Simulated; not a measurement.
# Cr2Ce2S4O2, PBE: a self-consistent calculation at fixed positions

Program: an electronic-structure code (development build), plane waves with its own PAW datasets. The cell is a slab in vacuum. It was generated, and needn't be a real material.

## Input

Lengths are in Å, energies in eV and positions fractional. Keys for the starting density, mixing and convergence are left out.

```yaml
crystal:
  lattice:
    - [6.045816, 0.0, 0.0]
    - [0.103723, -7.846625, 0.0]
    - [0.0, 0.0, 14.035702]
  atoms:
    - { symbol: Cr, position: [0.01608, 0.48988, 0.001779] }
    - { symbol: Cr, position: [0.115119, 0.005439, 0.127369] }
    - { symbol: Ce, position: [0.625629, 0.78451, 0.185594] }
    - { symbol: Ce, position: [0.577691, 0.204682, 0.056126] }
    - { symbol: S, position: [0.927444, 0.805686, 0.010158] }
    - { symbol: S, position: [0.06745, 0.189904, 0.003921] }
    - { symbol: O, position: [0.402886, 0.933693, 0.09498] }
    - { symbol: O, position: [0.831616, 0.069313, 0.180182] }
    - { symbol: S, position: [0.343398, 0.543343, 0.09909] }
    - { symbol: S, position: [0.88299, 0.458684, 0.157893] }
kpoints:
  mp_grid: { grid: [3, 3, 1], shift: [0.5, 0.5, 0.0] }
magnetization:
  spin_polarized: false
scf:
  occupations: { method: fermi_dirac, width: 0.1478 }
  lower_state_search: "off"
hamiltonian:
  pseudopotentials: { kind: paw }
  xc: pbe
basis:
  ecutwfc: 420
```

## Result

- Free energy: -24653.5694 eV per cell, -2465.3569 eV per atom (its zero depends on the PAW datasets)
- Energy extrapolated to zero smearing: -24652.6966 eV per cell
- Valence electrons: 88
- k-points at the start of the run: 5
- Spin: not polarised

Electrons near each atom are the smooth valence density's integral over a sphere (radii in Å: Cr 1.40, Ce 1.40, S 1.32, O 0.95). The spheres may overlap, only waves up to 11 Å⁻¹ are summed, and the values aren't ionic charges.

| Atom | Electrons |
|---|---|
| Cr 1 | 13.14 |
| Cr 2 | 13.67 |
| Ce 3 | 9.34 |
| Ce 4 | 9.21 |
| S 5 | 5.17 |
| S 6 | 5.36 |
| O 7 | 5.68 |
| O 8 | 5.55 |
| S 9 | 5.21 |
| S 10 | 5.21 |

Long-wave Fourier components of the smooth valence density, as its integral over the cell times exp(-iG·r), in electrons:

| h k l | d, Å | Re | Im |
|---|---|---|---|
| 0 0 1 | 14.036 | 65.4 | -41.8 |
| 0 1 0 | 7.847 | 8.97 | -1.11 |
| 0 0 2 | 7.018 | 21.6 | -47.2 |
| 0 1 1 | 6.849 | 6.78 | -16.6 |
| 0 1 -1 | 6.849 | -0.87 | 7.84 |
| 1 0 0 | 6.045 | 15.6 | 2.24 |
| 1 0 1 | 5.552 | 19.1 | -2.80 |
| 1 0 -1 | 5.552 | 10.3 | -2.24 |
| 0 1 2 | 5.231 | -8.25 | -23.6 |
| 0 1 -2 | 5.231 | -10.4 | 5.77 |
| 1 1 0 | 4.820 | -6.15 | -6.48 |
| 1 -1 0 | 4.758 | -4.67 | 2.30 |
| 0 0 3 | 4.679 | -3.93 | -22.4 |
| 1 0 2 | 4.580 | 10.9 | -8.11 |

This state isn't known to be the ground state.
